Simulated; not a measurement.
# Ge2, a composed functional: a self-consistent calculation at fixed positions

Program: an electronic-structure code (development build), plane waves with its own PAW datasets. The cell is a known structure type with other elements put in, at an estimated volume. It was generated, and needn't be a real material.

## Input

Lengths are in Å, energies in eV and positions fractional. Keys for the starting density, mixing and convergence are left out.

```yaml
crystal:
  lattice:
    - [-0.00455452, 3.61373219, 0.00399639]
    - [3.60354075, -0.00455452, 0.00149927]
    - [1.79831618, 1.80145201, -2.84836771]
  atoms:
    - { symbol: Ge, position: [0.454329, 0.425141, 0.158725] }
    - { symbol: Ge, position: [0.94622, 0.996432, 0.997431] }
kpoints:
  mp_grid: { grid: [6, 6, 6], shift: [0.0, 0.0, 0.0] }
magnetization:
  spin_polarized: false
scf:
  occupations: { method: fermi_dirac }
  lower_state_search: "off"
hamiltonian:
  pseudopotentials: { kind: paw }
  xc:
    exchange: { pbe: { weight: 1.0, kappa: 1.292, mu: 0.1373 } }
    correlation: lda
basis:
  ecutwfc: 420
```

## Result

- Free energy: -8583.2132 eV per cell, -4291.6066 eV per atom (its zero depends on the PAW datasets)
- Energy extrapolated to zero smearing: -8583.1995 eV per cell
- Valence electrons: 28
- k-points at the start of the run: 112
- Spin: not polarised

Electrons near each atom are the smooth valence density's integral over a sphere (radii in Å: Ge 1.40). The spheres may overlap, only waves up to 11 Å⁻¹ are summed, and the values aren't ionic charges.

| Atom | Electrons |
|---|---|
| Ge 1 | 13.08 |
| Ge 2 | 13.08 |

Long-wave Fourier components of the smooth valence density, as its integral over the cell times exp(-iG·r), in electrons:

| h k l | d, Å | Re | Im |
|---|---|---|---|
| 1 0 0 | 3.055 | -0.15 | 0.47 |
| 1 0 1 | 3.049 | 1.77 | 9.80 |
| 0 1 0 | 3.047 | 1.06 | -4.22 |
| 0 1 1 | 3.045 | 1.32 | 5.31 |
| 0 0 1 | 2.851 | 14.5 | -7.74 |
| 1 -1 0 | 2.555 | 17.0 | 1.12 |
| 1 1 1 | 2.549 | 16.6 | 1.14 |
| 1 -1 -1 | 1.904 | 11.4 | 7.11 |
| 1 1 0 | 1.902 | 11.6 | 7.22 |
| 1 -1 1 | 1.902 | 9.26 | -4.19 |
| 1 1 2 | 1.898 | 8.74 | -3.92 |
| 2 0 1 | 1.807 | 11.2 | 1.52 |
| 0 2 1 | 1.802 | 13.3 | 0.03 |
| 1 0 -1 | 1.684 | 4.08 | -3.94 |

This state isn't known to be the ground state.
